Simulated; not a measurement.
# Rb2Br6Nb2, r2SCAN: a self-consistent calculation at fixed positions

Program: an electronic-structure code (development build), plane waves with its own PAW datasets. The cell is a known structure type with other elements put in, then strained and with its atoms displaced. It was generated, and needn't be a real material.

## Input

Lengths are in Å, energies in eV and positions fractional. Keys for the starting density, mixing and convergence are left out.

```yaml
crystal:
  lattice:
    - [7.306686, 0.152123, 0.072089]
    - [-3.5216, 6.318037, -0.068262]
    - [0.061216, -0.031591, 6.043589]
  atoms:
    - { symbol: Rb, position: [0.331484, 0.673049, 0.750512] }
    - { symbol: Rb, position: [0.666533, 0.341657, 0.242637] }
    - { symbol: Br, position: [0.168158, 0.846703, 0.244298] }
    - { symbol: Br, position: [0.31803, 0.15195, 0.754168] }
    - { symbol: Br, position: [0.143784, 0.314835, 0.250655] }
    - { symbol: Br, position: [0.841499, 0.152063, 0.750906] }
    - { symbol: Br, position: [0.691592, 0.849093, 0.246019] }
    - { symbol: Br, position: [0.85076, 0.697623, 0.748067] }
    - { symbol: Nb, position: [0.994762, 0.002834, 0.992793] }
    - { symbol: Nb, position: [0.005677, 0.991116, 0.501106] }
kpoints:
  mp_grid: { grid: [3, 3, 3], shift: [0.5, 0.0, 0.0] }
magnetization:
  spin_polarized: false
scf:
  occupations: { method: fermi_dirac, width: 0.0797 }
  lower_state_search: "off"
hamiltonian:
  pseudopotentials: { kind: paw }
  xc: r2scan
basis:
  ecutwfc: 500
```

## Result

- Free energy: -32449.6081 eV per cell, -3244.9608 eV per atom (its zero depends on the PAW datasets)
- Energy extrapolated to zero smearing: -32449.4526 eV per cell
- Valence electrons: 86
- k-points at the start of the run: 14
- Spin: not polarised

Electrons near each atom are the smooth valence density's integral over a sphere (radii in Å: Rb 1.40, Br 1.40, Nb 1.40). The spheres may overlap, only waves up to 11 Å⁻¹ are summed, and the values aren't ionic charges.

| Atom | Electrons |
|---|---|
| Rb 1 | 7.44 |
| Rb 2 | 7.44 |
| Br 3 | 6.33 |
| Br 4 | 6.30 |
| Br 5 | 6.29 |
| Br 6 | 6.37 |
| Br 7 | 6.32 |
| Br 8 | 6.40 |
| Nb 9 | 11.81 |
| Nb 10 | 11.77 |

Long-wave Fourier components of the smooth valence density, as its integral over the cell times exp(-iG·r), in electrons:

| h k l | d, Å | Re | Im |
|---|---|---|---|
| 1 0 0 | 6.456 | 23.5 | -0.01 |
| 0 1 0 | 6.390 | 24.0 | 0.92 |
| 1 -1 0 | 6.229 | 22.1 | -0.48 |
| 0 0 1 | 6.042 | 0.78 | 0.58 |
| 1 0 1 | 4.439 | 3.31 | 1.12 |
| 0 1 -1 | 4.414 | 3.81 | -2.18 |
| 1 -1 1 | 4.387 | -3.02 | 1.49 |
| 1 0 -1 | 4.384 | -3.69 | 0.31 |
| 0 1 1 | 4.367 | -3.55 | 0.51 |
| 1 -1 -1 | 4.289 | 2.77 | 0.52 |
| 1 1 0 | 3.748 | 19.7 | 0.13 |
| 2 -1 0 | 3.650 | 18.9 | 1.76 |
| 1 -2 0 | 3.615 | 18.9 | -0.26 |
| 2 0 0 | 3.228 | 0.86 | 0.34 |

This state isn't known to be the ground state.
